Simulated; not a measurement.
# Ba2CdN2, PBE: a self-consistent calculation at fixed positions

Program: an electronic-structure code (development build), plane waves with its own PAW datasets. The cell is a known structure type with other elements put in, then strained and with its atoms displaced. It was generated, and needn't be a real material.

## Input

Lengths are in Å, energies in eV and positions fractional. Keys for the starting density, mixing and convergence are left out.

```yaml
crystal:
  lattice:
    - [0.00728, 4.184618, -0.033438]
    - [4.221285, 0.00728, -0.026022]
    - [2.155193, 2.148518, -6.473892]
  atoms:
    - { symbol: Ba, position: [0.333592, 0.326336, 0.293588] }
    - { symbol: Ba, position: [0.662736, 0.607171, 0.708814] }
    - { symbol: Cd, position: [0.977156, 0.002591, 0.024701] }
    - { symbol: "N", position: [0.143725, 0.146052, 0.728892] }
    - { symbol: "N", position: [0.837435, 0.843094, 0.300223] }
kpoints:
  mp_grid: { grid: [5, 5, 3], shift: [0.0, 0.5, 0.0] }
magnetization:
  spin_polarized: false
scf:
  occupations: { method: fermi_dirac }
  lower_state_search: "off"
hamiltonian:
  pseudopotentials: { kind: paw }
  xc: pbe
basis:
  ecutwfc: 420
```

## Result

- Free energy: -20921.6577 eV per cell, -4184.3315 eV per atom (its zero depends on the PAW datasets)
- Energy extrapolated to zero smearing: -20921.6477 eV per cell
- Valence electrons: 50
- k-points at the start of the run: 38
- Spin: not polarised

Electrons near each atom are the smooth valence density's integral over a sphere (radii in Å: Ba 1.40, Cd 1.40, N 1.02). The spheres may overlap, only waves up to 11 Å⁻¹ are summed, and the values aren't ionic charges.

| Atom | Electrons |
|---|---|
| Ba 1 | 7.41 |
| Ba 2 | 7.42 |
| Cd 3 | 19.71 |
| N 4 | 4.74 |
| N 5 | 4.91 |

Long-wave Fourier components of the smooth valence density, as its integral over the cell times exp(-iG·r), in electrons:

| h k l | d, Å | Re | Im |
|---|---|---|---|
| 0 0 1 | 6.443 | 11.6 | -2.53 |
| 0 1 1 | 4.026 | 15.2 | -4.26 |
| 1 0 1 | 3.999 | 14.2 | -0.41 |
| 0 1 0 | 3.997 | 14.1 | -1.45 |
| 1 0 0 | 3.961 | 15.0 | 2.49 |
| 0 0 2 | 3.222 | -0.18 | -2.91 |
| 0 1 2 | 3.030 | 13.1 | -2.17 |
| 1 0 2 | 3.022 | 13.3 | -1.49 |
| 0 1 -1 | 2.992 | 12.9 | 2.35 |
| 1 1 1 | 2.977 | 26.8 | 1.04 |
| 1 0 -1 | 2.973 | 12.9 | 3.08 |
| 1 -1 0 | 2.967 | 26.6 | 1.02 |
| 1 1 2 | 2.723 | 10.5 | -2.44 |
| 1 -1 1 | 2.697 | 10.4 | 0.24 |

This state isn't known to be the ground state.
